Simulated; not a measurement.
# O4Ni2Na2, PBE +U: a self-consistent calculation at fixed positions

Program: an electronic-structure code (development build), plane waves with its own PAW datasets. The cell is strained, with displaced atoms. It was generated, and needn't be a real material.

## Input

Lengths are in Å, energies in eV and positions fractional. Keys for the starting density, mixing and convergence are left out.

```yaml
crystal:
  lattice:
    - [2.776227, 4.419707, 0.00126]
    - [2.775946, -1.473061, 0.015266]
    - [-0.75999, -1.460406, -5.37807]
  atoms:
    - { symbol: O, position: [0.237384, 0.517684, 0.212332] }
    - { symbol: O, position: [0.712272, 0.044949, 0.210043] }
    - { symbol: O, position: [0.243864, 0.026045, 0.798461] }
    - { symbol: O, position: [0.758495, 0.459075, 0.800969] }
    - { symbol: Ni, position: [0.999478, 0.990302, 0.980262], spin: 2.0 }
    - { symbol: Ni, position: [0.510908, 0.468009, 0.999222], spin: 2.0 }
    - { symbol: Na, position: [0.487802, 0.006832, 0.532925] }
    - { symbol: Na, position: [0.986591, 0.5347, 0.495251] }
kpoints:
  mp_grid: { grid: [4, 6, 4], shift: [0.0, 0.0, 0.0] }
magnetization:
  spin_polarized: true
scf:
  occupations: { method: tetrahedron }
hamiltonian:
  pseudopotentials: { kind: paw }
  xc: pbe
  hubbard:
    projectors: all-electron-ortho-atomic
    sites: [{ species: Ni, l: d, u_eff: 4.45 }]
basis:
  ecutwfc: 420
```

## Result

- Free energy: -16916.7658 eV per cell, -2114.5957 eV per atom (its zero depends on the PAW datasets)
- Valence electrons: 78
- k-points at the start of the run: 52
- Spin: collinear
- Total spin moment of the cell: about 2.0 μB

Electrons near each atom are the smooth valence density's integral over a sphere (radii in Å: O 0.95, Ni 1.38, Na 1.40). The spheres may overlap, only waves up to 11 Å⁻¹ are summed, and the values aren't ionic charges. The spin moments are the program's own, from other spheres that don't overlap.

| Atom | Electrons | Spin moment, μB |
|---|---|---|
| O 1 | 5.53 | -0.16 |
| O 2 | 5.58 | -0.12 |
| O 3 | 5.63 | -0.04 |
| O 4 | 5.64 | -0.04 |
| Ni 5 | 17.78 | 1.15 |
| Ni 6 | 17.86 | 1.09 |
| Na 7 | 8.51 | 0.00 |
| Na 8 | 8.47 | 0.00 |

Long-wave Fourier components of the smooth valence density, as its integral over the cell times exp(-iG·r), in electrons:

| h k l | d, Å | Re | Im |
|---|---|---|---|
| 0 0 1 | 5.378 | 22.5 | 3.24 |
| 1 0 0 | 4.978 | -0.32 | 1.04 |
| 1 0 -1 | 4.341 | -0.30 | -0.17 |
| 1 0 1 | 3.214 | -0.24 | 2.19 |
| 0 1 0 | 3.134 | 0.36 | -3.44 |
| 1 1 0 | 2.747 | 13.4 | 3.22 |
| 0 1 1 | 2.731 | 1.12 | -0.35 |
| 1 0 -2 | 2.722 | 0.70 | -5.26 |
| 0 0 2 | 2.689 | 23.1 | 2.04 |
| 0 1 -1 | 2.684 | -0.88 | -6.79 |
| 1 1 -1 | 2.603 | 21.9 | 0.82 |
| 1 -1 0 | 2.566 | 9.01 | -6.96 |
| 2 0 -1 | 2.562 | 10.8 | -6.45 |
| 2 0 0 | 2.489 | 21.4 | -1.89 |

This state isn't known to be the ground state.
